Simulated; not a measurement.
# Ho2Co4, HSE06: a self-consistent calculation at fixed positions

Program: an electronic-structure code (development build), plane waves with its own PAW datasets. The cell is a known structure type with other elements put in, at an estimated volume. It was generated, and needn't be a real material.

## Input

Lengths are in Å, energies in eV and positions fractional. Keys for the starting density, mixing and convergence are left out.

```yaml
crystal:
  lattice:
    - [0.0, 3.622291, 3.622291]
    - [3.622291, 0.0, 3.622291]
    - [3.622291, 3.622291, 0.0]
  atoms:
    - { symbol: Ho, position: [0.0, 0.0, 0.0] }
    - { symbol: Ho, position: [0.25, 0.25, 0.25] }
    - { symbol: Co, position: [0.625, 0.625, 0.625] }
    - { symbol: Co, position: [0.125, 0.625, 0.625] }
    - { symbol: Co, position: [0.625, 0.625, 0.125] }
    - { symbol: Co, position: [0.625, 0.125, 0.625] }
kpoints:
  mp_grid: { grid: [3, 3, 3], shift: [0, 0, 0] }
magnetization:
  spin_polarized: false
scf:
  occupations: { method: fermi_dirac }
hamiltonian:
  pseudopotentials: { kind: paw }
  xc: hse06
basis:
  ecutwfc: 420
```

## Result

The hybrid ran on the mesh above. Its free energy and density were then corrected to a 4×4×4 mesh, by adding the change that a PBE run showed between the two meshes.

- Free energy: -43122.7283 eV per cell, -7187.1214 eV per atom (its zero depends on the PAW datasets)
- Valence electrons: 110
- Spin: not polarised

Electrons near each atom are the smooth valence density's integral over a sphere (radii in Å: Ho 1.40, Co 1.39). The spheres may overlap, only waves up to 11 Å⁻¹ are summed, and the values aren't ionic charges.

| Atom | Electrons |
|---|---|
| Ho 1 | 18.97 |
| Ho 2 | 18.97 |
| Co 3 | 16.79 |
| Co 4 | 16.79 |
| Co 5 | 16.79 |
| Co 6 | 16.79 |

Long-wave Fourier components of the smooth valence density, as its integral over the cell times exp(-iG·r), in electrons:

| h k l | d, Å | Re | Im |
|---|---|---|---|
| 0 0 1 | 4.183 | -4.28 | 4.28 |
| 0 1 0 | 4.183 | -4.28 | 4.28 |
| 1 0 0 | 4.183 | -4.29 | 4.29 |
| 1 1 1 | 4.183 | -4.28 | -4.28 |
| 0 1 -1 | 2.561 | 23.7 | 0.00 |
| 1 0 -1 | 2.561 | 23.8 | 0.00 |
| 1 1 2 | 2.561 | 23.8 | 0.00 |
| 1 -1 0 | 2.561 | 23.8 | 0.00 |
| 1 2 1 | 2.561 | 23.8 | 0.00 |
| 2 1 1 | 2.561 | 23.7 | 0.00 |
| 0 1 2 | 2.184 | 24.9 | 24.9 |
| 0 2 1 | 2.184 | 24.9 | 24.9 |
| 1 0 2 | 2.184 | 24.8 | 24.8 |
| 1 1 -1 | 2.184 | 24.8 | -24.8 |

This state isn't known to be the ground state.
